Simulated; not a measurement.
# CuLu, ωPBEh: a self-consistent calculation at fixed positions

Program: an electronic-structure code (development build), plane waves with its own PAW datasets. The cell is a known structure type with other elements put in, at an estimated volume. It was generated, and needn't be a real material.

## Input

Lengths are in Å, energies in eV and positions fractional. Keys for the starting density, mixing and convergence are left out.

```yaml
crystal:
  lattice:
    - [3.406226, 0.0, 0.0]
    - [0.0, 3.406226, 0.0]
    - [0.0, 0.0, 3.406226]
  atoms:
    - { symbol: Cu, position: [0.0, 0.0, 0.0] }
    - { symbol: Lu, position: [0.5, 0.5, 0.5] }
kpoints:
  mp_grid: { grid: [3, 3, 3], shift: [0, 0, 0] }
magnetization:
  spin_polarized: false
scf:
  occupations: { method: fermi_dirac }
hamiltonian:
  pseudopotentials: { kind: paw }
  xc: wpbeh
basis:
  ecutwfc: 420
```

## Result

The hybrid ran on the mesh above. Its free energy and density were then corrected to a 5×5×5 mesh, by adding the change that a PBE run showed between the two meshes.

- Free energy: -21348.0894 eV per cell, -10674.0447 eV per atom (its zero depends on the PAW datasets)
- Valence electrons: 44
- k-points at the start of the run: 4
- Spin: not polarised

Electrons near each atom are the smooth valence density's integral over a sphere (radii in Å: Cu 1.40, Lu 1.40). The spheres may overlap, only waves up to 11 Å⁻¹ are summed, and the values aren't ionic charges.

| Atom | Electrons |
|---|---|
| Cu 1 | 18.55 |
| Lu 2 | 22.75 |

Long-wave Fourier components of the smooth valence density, as its integral over the cell times exp(-iG·r), in electrons:

| h k l | d, Å | Re | Im |
|---|---|---|---|
| 0 0 1 | 3.406 | -2.90 | 0.00 |
| 0 1 0 | 3.406 | -2.90 | 0.00 |
| 1 0 0 | 3.406 | -2.90 | 0.00 |
| 0 1 1 | 2.409 | 27.8 | 0.00 |
| 0 1 -1 | 2.409 | 27.8 | 0.00 |
| 1 0 1 | 2.409 | 27.8 | 0.00 |
| 1 0 -1 | 2.409 | 27.8 | 0.00 |
| 1 1 0 | 2.409 | 27.8 | 0.00 |
| 1 -1 0 | 2.409 | 27.8 | 0.00 |
| 1 1 1 | 1.967 | -1.24 | 0.00 |
| 1 1 -1 | 1.967 | -1.24 | 0.00 |
| 1 -1 1 | 1.967 | -1.24 | 0.00 |
| 1 -1 -1 | 1.967 | -1.24 | 0.00 |
| 0 0 2 | 1.703 | 20.3 | 0.00 |

This state isn't known to be the ground state.
